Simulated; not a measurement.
# Sr2Zn2S2O2, a composed functional: a self-consistent calculation at fixed positions

Program: an electronic-structure code (development build), plane waves with its own PAW datasets. The cell is a known structure type with other elements put in, at an estimated volume. It was generated, and needn't be a real material.

## Input

Lengths are in Å, energies in eV and positions fractional. Keys for the starting density, mixing and convergence are left out.

```yaml
crystal:
  lattice:
    - [3.892424, 0.0, 0.0]
    - [1.946212, -6.314345, 0.0]
    - [0.0, 0.0, -6.010223]
  atoms:
    - { symbol: Sr, position: [0.39205, 0.2159, 0.75] }
    - { symbol: Sr, position: [0.60795, 0.7841, 0.25] }
    - { symbol: Zn, position: [0.09778, 0.80444, 0.75] }
    - { symbol: Zn, position: [0.90222, 0.19556, 0.25] }
    - { symbol: S, position: [0.69394, 0.61212, 0.75] }
    - { symbol: S, position: [0.30606, 0.38788, 0.25] }
    - { symbol: O, position: [0.0, 0.0, 0.0] }
    - { symbol: O, position: [0.0, 0.0, 0.5] }
kpoints:
  mp_grid: { grid: [3, 2, 2], shift: [0, 0, 0] }
magnetization:
  spin_polarized: false
scf:
  occupations: { method: fermi_dirac, width: 0.0466 }
hamiltonian:
  pseudopotentials: { kind: paw }
  xc: { preset: r2scan0, exx: 0.12 }
basis:
  ecutwfc: 500
```

## Result

The hybrid ran on the mesh above. Its free energy and density were then corrected to a 5×3×3 mesh, by adding the change that an r2SCAN run showed between the two meshes.

- Free energy: -16719.0989 eV per cell, -2089.8874 eV per atom (its zero depends on the PAW datasets)
- Valence electrons: 68
- k-points at the start of the run: 8
- Spin: not polarised

Electrons near each atom are the smooth valence density's integral over a sphere (radii in Å: Sr 1.40, Zn 1.40, S 1.32, O 0.95). The spheres may overlap, only waves up to 11 Å⁻¹ are summed, and the values aren't ionic charges.

| Atom | Electrons |
|---|---|
| Sr 1 | 7.96 |
| Sr 2 | 7.96 |
| Zn 3 | 11.84 |
| Zn 4 | 11.84 |
| S 5 | 5.46 |
| S 6 | 5.46 |
| O 7 | 5.71 |
| O 8 | 5.71 |

Long-wave Fourier components of the smooth valence density, as the integral over the cell of the density times exp(-iG·r), in electrons:

| h k l | d, Å | Re | Im |
|---|---|---|---|
| 0 1 0 | 6.314 | 14.4 | 0.00 |
| 0 1 1 | 4.353 | -11.4 | 0.00 |
| 0 1 -1 | 4.353 | 11.4 | 0.00 |
| 1 0 0 | 3.720 | 14.0 | 0.00 |
| 1 1 0 | 3.720 | 14.0 | 0.00 |
| 1 0 1 | 3.163 | 10.6 | 0.00 |
| 1 0 -1 | 3.163 | -10.6 | 0.00 |
| 1 1 1 | 3.163 | -10.6 | 0.00 |
| 1 1 -1 | 3.163 | 10.6 | 0.00 |
| 0 2 0 | 3.157 | -11.9 | 0.00 |
| 0 0 2 | 3.005 | -22.1 | 0.00 |
| 1 2 0 | 2.858 | 12.7 | 0.00 |
| 1 -1 0 | 2.858 | 12.7 | 0.00 |
| 0 2 1 | 2.795 | -1.99 | 0.00 |

This state isn't known to be the ground state.
